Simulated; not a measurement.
# Sb2Ti6, r2SCAN: a self-consistent calculation at fixed positions

Program: an electronic-structure code (development build), plane waves with its own PAW datasets. The cell is a known structure type with other elements put in, at an estimated volume. It was generated, and needn't be a real material.

## Input

Lengths are in Å, energies in eV and positions fractional. Keys for the starting density, mixing and convergence are left out.

```yaml
crystal:
  lattice:
    - [4.83879777, 0.0, 0.0]
    - [-2.41939889, 4.19052644, 0.0]
    - [0.0, 0.0, 8.55255721]
  atoms:
    - { symbol: Sb, position: [0.3333, 0.6667, 0.25] }
    - { symbol: Sb, position: [0.6666, 0.3333, 0.75] }
    - { symbol: Ti, position: [0.0, 0.0, 0.25] }
    - { symbol: Ti, position: [0.0, 0.0, 0.75] }
    - { symbol: Ti, position: [0.3333, 0.6667, 0.583] }
    - { symbol: Ti, position: [0.6666, 0.3333, 0.083] }
    - { symbol: Ti, position: [0.3333, 0.6667, 0.917] }
    - { symbol: Ti, position: [0.6667, 0.3334, 0.417] }
kpoints:
  mp_grid: { grid: [4, 4, 2], shift: [0.0, 0.0, 0.0] }
magnetization:
  spin_polarized: false
scf:
  occupations: { method: fermi_dirac }
  lower_state_search: "off"
hamiltonian:
  pseudopotentials: { kind: paw }
  xc: r2scan
basis:
  ecutwfc: 500
```

## Result

- Free energy: -28024.9291 eV per cell, -3503.1161 eV per atom (its zero depends on the PAW datasets)
- Energy extrapolated to zero smearing: -28024.7755 eV per cell
- Valence electrons: 102
- k-points at the start of the run: 20
- Spin: not polarised

Electrons near each atom are the smooth valence density's integral over a sphere (radii in Å: Sb 1.40, Ti 1.40). The spheres may overlap, only waves up to 11 Å⁻¹ are summed, and the values aren't ionic charges.

| Atom | Electrons |
|---|---|
| Sb 1 | 13.29 |
| Sb 2 | 13.29 |
| Ti 3 | 10.68 |
| Ti 4 | 10.68 |
| Ti 5 | 10.66 |
| Ti 6 | 10.66 |
| Ti 7 | 10.66 |
| Ti 8 | 10.66 |

Long-wave Fourier components of the smooth valence density, as the integral over the cell of the density times exp(-iG·r), in electrons:

| h k l | d, Å | Re | Im |
|---|---|---|---|
| 0 0 2 | 4.276 | -22.4 | 0.00 |
| 0 1 0 | 4.191 | -11.0 | 0.00 |
| 1 -1 0 | 4.191 | -11.1 | -0.01 |
| 1 0 0 | 4.191 | -11.0 | -0.01 |
| 0 1 1 | 3.763 | 3.41 | 0.00 |
| 0 1 -1 | 3.763 | -3.40 | 0.00 |
| 1 -1 1 | 3.763 | 3.40 | 0.00 |
| 1 -1 -1 | 3.763 | -3.40 | 0.00 |
| 1 0 1 | 3.763 | -3.40 | -0.01 |
| 1 0 -1 | 3.763 | 3.39 | 0.00 |
| 0 1 2 | 2.993 | -12.7 | 0.00 |
| 0 1 -2 | 2.993 | -12.7 | 0.00 |
| 1 -1 2 | 2.993 | -12.7 | 0.00 |
| 1 -1 -2 | 2.993 | -12.7 | 0.00 |

This state isn't known to be the ground state.
